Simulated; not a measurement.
# V2P2Na2O10, PBEsol: a self-consistent calculation at fixed positions

Program: an electronic-structure code (development build), plane waves with its own PAW datasets. The cell is disordered. It was generated, and needn't be a real material.

## Input

Lengths are in Å, energies in eV and positions fractional. Keys for the starting density, mixing and convergence are left out.

```yaml
crystal:
  lattice:
    - [7.885687, -1.942413, -0.670428]
    - [-1.036186, 7.184768, 0.217476]
    - [-0.009379, 0.70531, 7.302622]
  atoms:
    - { symbol: V, position: [0.561958, 0.025284, 0.139335] }
    - { symbol: V, position: [0.71303, 0.191467, 0.611849] }
    - { symbol: P, position: [0.282263, 0.139553, 0.515655] }
    - { symbol: P, position: [0.935722, 0.438061, 0.239998] }
    - { symbol: Na, position: [0.266058, 0.334616, 0.05824] }
    - { symbol: Na, position: [0.665957, 0.653947, 0.758697] }
    - { symbol: O, position: [0.085925, 0.565576, 0.582817] }
    - { symbol: O, position: [0.921963, 0.984067, 0.193708] }
    - { symbol: O, position: [0.310577, 0.520658, 0.434101] }
    - { symbol: O, position: [0.279218, 0.77139, 0.87113] }
    - { symbol: O, position: [0.659433, 0.53261, 0.355301] }
    - { symbol: O, position: [0.376793, 0.819931, 0.56972] }
    - { symbol: O, position: [0.017099, 0.037747, 0.776036] }
    - { symbol: O, position: [0.035975, 0.782996, 0.014337] }
    - { symbol: O, position: [0.104946, 0.813243, 0.33472] }
    - { symbol: O, position: [0.966071, 0.482299, 0.874754] }
kpoints:
  mp_grid: { grid: [3, 3, 3], shift: [0.5, 0.5, 0.0] }
magnetization:
  spin_polarized: false
scf:
  occupations: { method: fermi_dirac }
  lower_state_search: "off"
hamiltonian:
  pseudopotentials: { kind: paw }
  xc: pbesol
basis:
  ecutwfc: 420
```

## Result

- Free energy: -15753.0185 eV per cell, -984.5637 eV per atom (its zero depends on the PAW datasets)
- Energy extrapolated to zero smearing: -15752.4041 eV per cell
- Valence electrons: 114
- k-points at the start of the run: 14
- Spin: not polarised

Electrons near each atom are the smooth valence density's integral over a sphere (radii in Å: V 1.40, P 1.39, Na 1.40, O 0.95). The spheres may overlap, only waves up to 11 Å⁻¹ are summed, and the values aren't ionic charges.

| Atom | Electrons |
|---|---|
| V 1 | 11.25 |
| V 2 | 11.22 |
| P 3 | 3.49 |
| P 4 | 3.48 |
| Na 5 | 8.05 |
| Na 6 | 8.04 |
| O 7 | 5.06 |
| O 8 | 5.13 |
| O 9 | 5.14 |
| O 10 | 5.11 |
| O 11 | 5.17 |
| O 12 | 5.13 |
| O 13 | 5.16 |
| O 14 | 5.05 |
| O 15 | 5.08 |
| O 16 | 5.15 |

Long-wave Fourier components of the smooth valence density, as its integral over the cell times exp(-iG·r), in electrons:

| h k l | d, Å | Re | Im |
|---|---|---|---|
| 1 0 0 | 7.534 | 5.80 | -2.28 |
| 0 0 1 | 7.264 | -2.47 | 1.68 |
| 0 1 0 | 6.700 | 1.25 | 7.15 |
| 1 -1 0 | 6.285 | -15.6 | -0.50 |
| 1 0 -1 | 5.405 | 11.2 | -5.67 |
| 0 1 1 | 5.169 | 4.04 | -3.91 |
| 1 -1 -1 | 5.122 | 10.0 | 3.97 |
| 1 0 1 | 5.069 | 4.08 | 0.09 |
| 0 1 -1 | 4.712 | 11.1 | 6.52 |
| 1 -1 1 | 4.454 | 4.58 | -5.61 |
| 1 1 0 | 4.284 | 5.25 | 9.05 |
| 2 -1 0 | 3.966 | 9.17 | -10.9 |
| 2 0 0 | 3.767 | -3.01 | -13.3 |
| 1 1 1 | 3.728 | -1.00 | 10.0 |

This state isn't known to be the ground state.
